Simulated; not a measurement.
# PbNiF6, r2SCAN: a self-consistent calculation at fixed positions

Program: an electronic-structure code (development build), plane waves with its own PAW datasets. The cell is strained, with displaced atoms. It was generated, and needn't be a real material.

## Input

Lengths are in Å, energies in eV and positions fractional. Keys for the starting density, mixing and convergence are left out.

```yaml
crystal:
  lattice:
    - [2.443108, 4.293161, -0.163528]
    - [-2.75833, 4.475154, -0.053035]
    - [0.006103, -3.034762, 4.71132]
  atoms:
    - { symbol: Pb, position: [0.481044, 0.519927, 0.511486] }
    - { symbol: Ni, position: [0.027379, 0.03746, 0.02186] }
    - { symbol: F, position: [0.25933, 0.575094, 0.771647] }
    - { symbol: F, position: [0.896441, 0.286351, 0.78819] }
    - { symbol: F, position: [0.651201, 0.900258, 0.751351] }
    - { symbol: F, position: [0.761084, 0.352851, 0.242602] }
    - { symbol: F, position: [0.109925, 0.73256, 0.22266] }
    - { symbol: F, position: [0.418628, 0.105692, 0.254469] }
kpoints:
  mp_grid: { grid: [5, 4, 4], shift: [0.0, 0.0, 0.0] }
magnetization:
  spin_polarized: true
scf:
  occupations: { method: fermi_dirac }
hamiltonian:
  pseudopotentials: { kind: paw }
  xc: r2scan
basis:
  ecutwfc: 500
```

## Result

- Free energy: -22623.7993 eV per cell, -2827.9749 eV per atom (its zero depends on the PAW datasets)
- Energy extrapolated to zero smearing: -22623.7987 eV per cell
- Valence electrons: 74
- k-points at the start of the run: 42
- Spin: collinear
- Total spin moment of the cell: about 2.0 μB

Electrons near each atom are the smooth valence density's integral over a sphere (radii in Å: Pb 1.40, Ni 1.38, F 0.96). The spheres may overlap, only waves up to 11 Å⁻¹ are summed, and the values aren't ionic charges. The spin moments are the program's own, from other spheres that don't overlap.

| Atom | Electrons | Spin moment, μB |
|---|---|---|
| Pb 1 | 12.17 | 0.01 |
| Ni 2 | 17.89 | 1.65 |
| F 3 | 6.70 | 0.03 |
| F 4 | 6.75 | 0.04 |
| F 5 | 6.74 | 0.03 |
| F 6 | 6.75 | 0.04 |
| F 7 | 6.73 | 0.03 |
| F 8 | 6.80 | 0.04 |

Long-wave Fourier components of the smooth valence density, as its integral over the cell times exp(-iG·r), in electrons:

| h k l | d, Å | Re | Im |
|---|---|---|---|
| 0 0 1 | 4.631 | 8.94 | -1.52 |
| 0 1 0 | 4.393 | 3.66 | -4.61 |
| 1 1 -1 | 4.233 | 6.81 | -2.33 |
| 1 0 0 | 4.059 | 6.20 | -1.79 |
| 0 1 -1 | 3.818 | 25.2 | 0.23 |
| 1 0 -1 | 3.781 | 28.5 | -0.07 |
| 1 1 0 | 3.618 | 23.4 | -2.18 |
| 0 1 1 | 2.792 | 14.7 | -8.12 |
| 1 1 -2 | 2.790 | 16.5 | -4.06 |
| 1 0 1 | 2.629 | 17.4 | -2.79 |
| 1 2 -1 | 2.623 | 4.66 | -5.77 |
| 1 -1 0 | 2.594 | 3.06 | 4.29 |
| 2 1 -1 | 2.466 | 3.21 | -1.71 |
| 1 0 -2 | 2.408 | 6.87 | -1.85 |

This state isn't known to be the ground state.
